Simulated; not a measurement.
# Al4I2As4, a composed functional: a self-consistent calculation at fixed positions

Program: an electronic-structure code (development build), plane waves with its own PAW datasets. The cell is a known structure type with other elements put in, at an estimated volume. It was generated, and needn't be a real material.

## Input

Lengths are in Å, energies in eV and positions fractional. Keys for the starting density, mixing and convergence are left out.

```yaml
crystal:
  lattice:
    - [4.172814, 0.0, 0.0]
    - [-2.086407, 3.613763, 0.0]
    - [0.0, 0.0, 16.803693]
  atoms:
    - { symbol: Al, position: [0.6667, 0.3333, 0.006] }
    - { symbol: Al, position: [0.3334, 0.6667, 0.506] }
    - { symbol: Al, position: [0.6667, 0.3333, 0.494] }
    - { symbol: Al, position: [0.3333, 0.6666, 0.994] }
    - { symbol: I, position: [0.3333, 0.6667, 0.25] }
    - { symbol: I, position: [0.6666, 0.3333, 0.75] }
    - { symbol: As, position: [0.0, 0.0, 0.11982] }
    - { symbol: As, position: [0.0, 0.0, 0.61982] }
    - { symbol: As, position: [0.0, 0.0, 0.38018] }
    - { symbol: As, position: [0.0, 0.0, 0.88018] }
kpoints:
  mp_grid: { grid: [5, 5, 1], shift: [0.0, 0.0, 0.5] }
magnetization:
  spin_polarized: false
scf:
  occupations: { method: fermi_dirac }
  lower_state_search: "off"
hamiltonian:
  pseudopotentials: { kind: paw }
  xc: { exchange: rpw86, correlation: lda }
basis:
  ecutwfc: 420
```

## Result

- Free energy: -37196.1181 eV per cell, -3719.6118 eV per atom (its zero depends on the PAW datasets)
- Energy extrapolated to zero smearing: -37195.9499 eV per cell
- Valence electrons: 106
- k-points at the start of the run: 13
- Spin: not polarised

Electrons near each atom are the smooth valence density's integral over a sphere (radii in Å: Al 1.40, I 1.40, As 1.40). The spheres may overlap, only waves up to 11 Å⁻¹ are summed, and the values aren't ionic charges.

| Atom | Electrons |
|---|---|
| Al 1 | 2.19 |
| Al 2 | 2.19 |
| Al 3 | 2.19 |
| Al 4 | 2.19 |
| I 5 | 15.02 |
| I 6 | 15.02 |
| As 7 | 13.71 |
| As 8 | 13.71 |
| As 9 | 13.71 |
| As 10 | 13.71 |

Long-wave Fourier components of the smooth valence density, as its integral over the cell times exp(-iG·r), in electrons:

| h k l | d, Å | Re | Im |
|---|---|---|---|
| 0 0 2 | 8.402 | -18.0 | 0.00 |
| 0 0 4 | 4.201 | -16.6 | 0.00 |
| 0 1 0 | 3.614 | 31.1 | 0.00 |
| 1 0 0 | 3.614 | 31.1 | 0.00 |
| 1 -1 0 | 3.614 | 31.1 | 0.00 |
| 0 1 1 | 3.533 | 19.7 | 0.00 |
| 0 1 -1 | 3.533 | -19.7 | 0.00 |
| 1 0 1 | 3.533 | -19.7 | -0.01 |
| 1 0 -1 | 3.533 | 19.7 | 0.01 |
| 1 -1 1 | 3.533 | 19.7 | 0.01 |
| 1 -1 -1 | 3.533 | -19.7 | -0.01 |
| 0 1 2 | 3.320 | 12.3 | 0.00 |
| 0 1 -2 | 3.320 | 12.3 | 0.00 |
| 1 0 2 | 3.320 | 12.3 | 0.00 |

This state isn't known to be the ground state.
